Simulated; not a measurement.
# Ge2Ru2Dy, PBE: a self-consistent calculation at fixed positions

Program: an electronic-structure code (development build), plane waves with its own PAW datasets. The cell is a known structure type with other elements put in, at an estimated volume. It was generated, and needn't be a real material.

## Input

Lengths are in Å, energies in eV and positions fractional. Keys for the starting density, mixing and convergence are left out.

```yaml
crystal:
  lattice:
    - [0.0, 4.004173, 0.0]
    - [4.004173, 0.0, 0.0]
    - [2.002087, 2.002087, -5.286784]
  atoms:
    - { symbol: Ge, position: [0.38, 0.38, 0.24] }
    - { symbol: Ge, position: [0.62, 0.62, 0.76] }
    - { symbol: Ru, position: [0.75, 0.25, 0.5] }
    - { symbol: Ru, position: [0.25, 0.75, 0.5] }
    - { symbol: Dy, position: [0.0, 0.0, 0.0] }
kpoints:
  mp_grid: { grid: [5, 5, 4], shift: [0.0, 0.0, 0.0] }
magnetization:
  spin_polarized: false
scf:
  occupations: { method: fermi_dirac, width: 0.0248 }
  lower_state_search: "off"
hamiltonian:
  pseudopotentials: { kind: paw }
  xc: pbe
basis:
  ecutwfc: 420
```

## Result

- Free energy: -30951.2881 eV per cell, -6190.2576 eV per atom (its zero depends on the PAW datasets)
- Energy extrapolated to zero smearing: -30951.2449 eV per cell
- Valence electrons: 80
- k-points at the start of the run: 33
- Spin: not polarised

Electrons near each atom are the smooth valence density's integral over a sphere (radii in Å: Ge 1.40, Ru 1.40, Dy 1.40). The spheres may overlap, only waves up to 11 Å⁻¹ are summed, and the values aren't ionic charges.

| Atom | Electrons |
|---|---|
| Ge 1 | 13.53 |
| Ge 2 | 13.53 |
| Ru 3 | 15.40 |
| Ru 4 | 15.40 |
| Dy 5 | 17.89 |

Long-wave Fourier components of the smooth valence density, as its integral over the cell times exp(-iG·r), in electrons:

| h k l | d, Å | Re | Im |
|---|---|---|---|
| 0 0 1 | 5.287 | -8.70 | 0.00 |
| 0 1 0 | 3.745 | -1.23 | 0.00 |
| 1 0 0 | 3.745 | -1.23 | 0.00 |
| 0 1 1 | 3.745 | -1.23 | 0.00 |
| 1 0 1 | 3.745 | -1.23 | 0.00 |
| 1 1 1 | 2.831 | 12.5 | 0.00 |
| 1 -1 0 | 2.831 | 12.5 | 0.00 |
| 0 1 2 | 2.646 | 22.9 | 0.00 |
| 0 1 -1 | 2.646 | 22.9 | 0.00 |
| 1 0 2 | 2.646 | 22.9 | 0.00 |
| 1 0 -1 | 2.646 | 22.9 | 0.00 |
| 0 0 2 | 2.643 | 10.5 | 0.00 |
| 1 1 0 | 2.496 | 27.9 | 0.00 |
| 1 1 2 | 2.496 | 27.9 | 0.00 |

This state isn't known to be the ground state.
